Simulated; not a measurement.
# VLa3, PBEsol: a self-consistent calculation at fixed positions

Program: an electronic-structure code (development build), plane waves with its own PAW datasets. The cell is a known structure type with other elements put in, at an estimated volume. It was generated, and needn't be a real material.

## Input

Lengths are in Å, energies in eV and positions fractional. Keys for the starting density, mixing and convergence are left out.

```yaml
crystal:
  lattice:
    - [4.707592, 0.0, 0.0]
    - [0.0, 4.707592, 0.0]
    - [0.0, 0.0, 4.707592]
  atoms:
    - { symbol: V, position: [0.0, 0.0, 0.0] }
    - { symbol: La, position: [0.0, 0.5, 0.5] }
    - { symbol: La, position: [0.5, 0.0, 0.5] }
    - { symbol: La, position: [0.5, 0.5, 0.0] }
kpoints:
  mp_grid: { grid: [4, 4, 4], shift: [0.5, 0.5, 0.5] }
magnetization:
  spin_polarized: false
scf:
  occupations: { method: fermi_dirac }
  lower_state_search: "off"
hamiltonian:
  pseudopotentials: { kind: paw }
  xc: pbesol
basis:
  ecutwfc: 420
```

## Result

- Free energy: -21367.2551 eV per cell, -5341.8138 eV per atom (its zero depends on the PAW datasets)
- Energy extrapolated to zero smearing: -21367.1243 eV per cell
- Valence electrons: 46
- k-points at the start of the run: 4
- Spin: not polarised

Electrons near each atom are the smooth valence density's integral over a sphere (radii in Å: V 1.40, La 1.40). The spheres may overlap, only waves up to 11 Å⁻¹ are summed, and the values aren't ionic charges.

| Atom | Electrons |
|---|---|
| V 1 | 11.88 |
| La 2 | 8.47 |
| La 3 | 8.47 |
| La 4 | 8.47 |

Long-wave Fourier components of the smooth valence density, as its integral over the cell times exp(-iG·r), in electrons:

| h k l | d, Å | Re | Im |
|---|---|---|---|
| 0 0 1 | 4.708 | 3.59 | 0.00 |
| 0 1 0 | 4.708 | 3.59 | 0.00 |
| 1 0 0 | 4.708 | 3.59 | 0.00 |
| 0 1 1 | 3.329 | 4.21 | 0.00 |
| 0 1 -1 | 3.329 | 4.21 | 0.00 |
| 1 0 1 | 3.329 | 4.21 | 0.00 |
| 1 0 -1 | 3.329 | 4.21 | 0.00 |
| 1 1 0 | 3.329 | 4.21 | 0.00 |
| 1 -1 0 | 3.329 | 4.21 | 0.00 |
| 1 1 1 | 2.718 | 17.5 | 0.00 |
| 1 1 -1 | 2.718 | 17.5 | 0.00 |
| 1 -1 1 | 2.718 | 17.5 | 0.00 |
| 1 -1 -1 | 2.718 | 17.5 | 0.00 |
| 0 0 2 | 2.354 | 13.8 | 0.00 |

This state isn't known to be the ground state.
